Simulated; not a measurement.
# Os7Gd4, a composed functional: a self-consistent calculation at fixed positions

Program: an electronic-structure code (development build), plane waves with its own PAW datasets. The cell is a crystal's, with a point defect. It was generated, and needn't be a real material.

## Input

Lengths are in Å, energies in eV and positions fractional. Keys for the starting density, mixing and convergence are left out.

```yaml
crystal:
  lattice:
    - [5.315825, -0.040121, -0.01478]
    - [-2.692659, 4.528985, 0.027991]
    - [-0.024559, 0.039526, 8.814667]
  atoms:
    - { symbol: Os, position: [0.98695, 0.988003, 0.00363] }
    - { symbol: Os, position: [0.001433, 0.008813, 0.511796] }
    - { symbol: Os, position: [0.841787, 0.700011, 0.250638] }
    - { symbol: Os, position: [0.193325, 0.815531, 0.758507] }
    - { symbol: Os, position: [0.156219, 0.341852, 0.758146] }
    - { symbol: Os, position: [0.819668, 0.149523, 0.258868] }
    - { symbol: Os, position: [0.664636, 0.831536, 0.754892] }
    - { symbol: Gd, position: [0.322493, 0.661529, 0.066408] }
    - { symbol: Gd, position: [0.685554, 0.334022, 0.56185] }
    - { symbol: Gd, position: [0.351642, 0.670791, 0.441999] }
    - { symbol: Gd, position: [0.666203, 0.342556, 0.933918] }
kpoints:
  mp_grid: { grid: [4, 4, 2], shift: [0.5, 0.0, 0.0] }
magnetization:
  spin_polarized: false
scf:
  occupations: { method: fermi_dirac, width: 0.0138 }
  lower_state_search: "off"
hamiltonian:
  pseudopotentials: { kind: paw }
  xc:
    exchange: { pbe: { weight: 1.0, kappa: 0.732, mu: 0.2177 } }
    correlation: { pbe: { weight: 1.0, beta: 0.0859 } }
basis:
  ecutwfc: 420
```

## Result

- Free energy: -116826.2782 eV per cell, -10620.5707 eV per atom (its zero depends on the PAW datasets)
- Energy extrapolated to zero smearing: -116826.2402 eV per cell
- Valence electrons: 184
- k-points at the start of the run: 16
- Spin: not polarised

Electrons near each atom are the smooth valence density's integral over a sphere (radii in Å: Os 1.40, Gd 1.40). The spheres may overlap, only waves up to 11 Å⁻¹ are summed, and the values aren't ionic charges.

| Atom | Electrons |
|---|---|
| Os 1 | 14.94 |
| Os 2 | 14.90 |
| Os 3 | 14.91 |
| Os 4 | 15.11 |
| Os 5 | 15.15 |
| Os 6 | 14.89 |
| Os 7 | 15.13 |
| Gd 8 | 16.01 |
| Gd 9 | 16.03 |
| Gd 10 | 16.02 |
| Gd 11 | 16.04 |

Long-wave Fourier components of the smooth valence density, as its integral over the cell times exp(-iG·r), in electrons:

| h k l | d, Å | Re | Im |
|---|---|---|---|
| 0 0 1 | 8.814 | 0.65 | 16.0 |
| 1 -1 0 | 4.610 | 1.02 | 16.2 |
| 1 0 0 | 4.549 | 14.7 | 12.4 |
| 0 1 0 | 4.508 | 3.83 | 14.0 |
| 0 0 2 | 4.407 | 1.88 | 1.88 |
| 1 -1 -1 | 4.101 | -4.86 | -2.80 |
| 1 -1 1 | 4.069 | 6.76 | -2.26 |
| 1 0 -1 | 4.042 | -12.2 | 3.54 |
| 1 0 1 | 4.042 | 13.9 | -7.62 |
| 0 1 1 | 4.029 | 6.69 | 3.11 |
| 0 1 -1 | 3.999 | -9.10 | 1.38 |
| 1 -1 -2 | 3.200 | 0.73 | -9.84 |
| 1 -1 2 | 3.171 | 0.36 | -10.1 |
| 0 1 2 | 3.166 | -2.10 | -10.5 |

This state isn't known to be the ground state.
